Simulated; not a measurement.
# Rb2Sr2Si2, r2SCAN: a self-consistent calculation at fixed positions

Program: an electronic-structure code (development build), plane waves with its own PAW datasets. The cell is a known structure type with other elements put in, then strained and with its atoms displaced. It was generated, and needn't be a real material.

## Input

Lengths are in Å, energies in eV and positions fractional. Keys for the starting density, mixing and convergence are left out.

```yaml
crystal:
  lattice:
    - [5.146896, 0.045857, -0.035774]
    - [0.045857, 5.01932, 0.030688]
    - [-0.061141, 0.052448, 8.942735]
  atoms:
    - { symbol: Rb, position: [0.008206, 0.005775, 0.997917] }
    - { symbol: Rb, position: [0.514882, 0.509608, 0.994361] }
    - { symbol: Sr, position: [0.505003, 0.987252, 0.668356] }
    - { symbol: Sr, position: [0.998436, 0.48108, 0.330321] }
    - { symbol: Si, position: [0.486796, 0.997591, 0.197954] }
    - { symbol: Si, position: [0.003536, 0.489043, 0.794457] }
kpoints:
  mp_grid: { grid: [4, 4, 2], shift: [0.0, 0.0, 0.0] }
magnetization:
  spin_polarized: false
scf:
  occupations: { method: gaussian, width: 0.0141 }
  lower_state_search: "off"
hamiltonian:
  pseudopotentials: { kind: paw }
  xc: r2scan
basis:
  ecutwfc: 500
```

## Result

- Free energy: -14941.1569 eV per cell, -2490.1928 eV per atom (its zero depends on the PAW datasets)
- Energy extrapolated to zero smearing: -14941.1558 eV per cell
- Valence electrons: 46
- k-points at the start of the run: 20
- Spin: not polarised

Electrons near each atom are the smooth valence density's integral over a sphere (radii in Å: Rb 1.40, Sr 1.40, Si 1.40). The spheres may overlap, only waves up to 11 Å⁻¹ are summed, and the values aren't ionic charges.

| Atom | Electrons |
|---|---|
| Rb 1 | 7.59 |
| Rb 2 | 7.59 |
| Sr 3 | 7.90 |
| Sr 4 | 7.90 |
| Si 5 | 2.96 |
| Si 6 | 2.97 |

Long-wave Fourier components of the smooth valence density, as its integral over the cell times exp(-iG·r), in electrons:

| h k l | d, Å | Re | Im |
|---|---|---|---|
| 0 0 1 | 8.942 | 9.63 | 0.41 |
| 1 0 0 | 5.146 | 0.03 | 0.27 |
| 0 1 0 | 5.018 | 0.03 | -0.27 |
| 1 0 -1 | 4.487 | 0.26 | 6.88 |
| 0 0 2 | 4.471 | 1.10 | 0.33 |
| 1 0 1 | 4.433 | -0.34 | -6.75 |
| 0 1 1 | 4.399 | -0.86 | 6.69 |
| 0 1 -1 | 4.354 | 0.97 | -6.21 |
| 1 1 0 | 3.626 | -4.10 | -2.43 |
| 1 -1 0 | 3.561 | -3.83 | 0.98 |
| 1 0 -2 | 3.398 | -0.17 | -10.2 |
| 1 1 -1 | 3.361 | 13.9 | -0.91 |
| 1 1 1 | 3.359 | 13.1 | -0.53 |
| 0 1 2 | 3.359 | 1.07 | -10.4 |

This state isn't known to be the ground state.
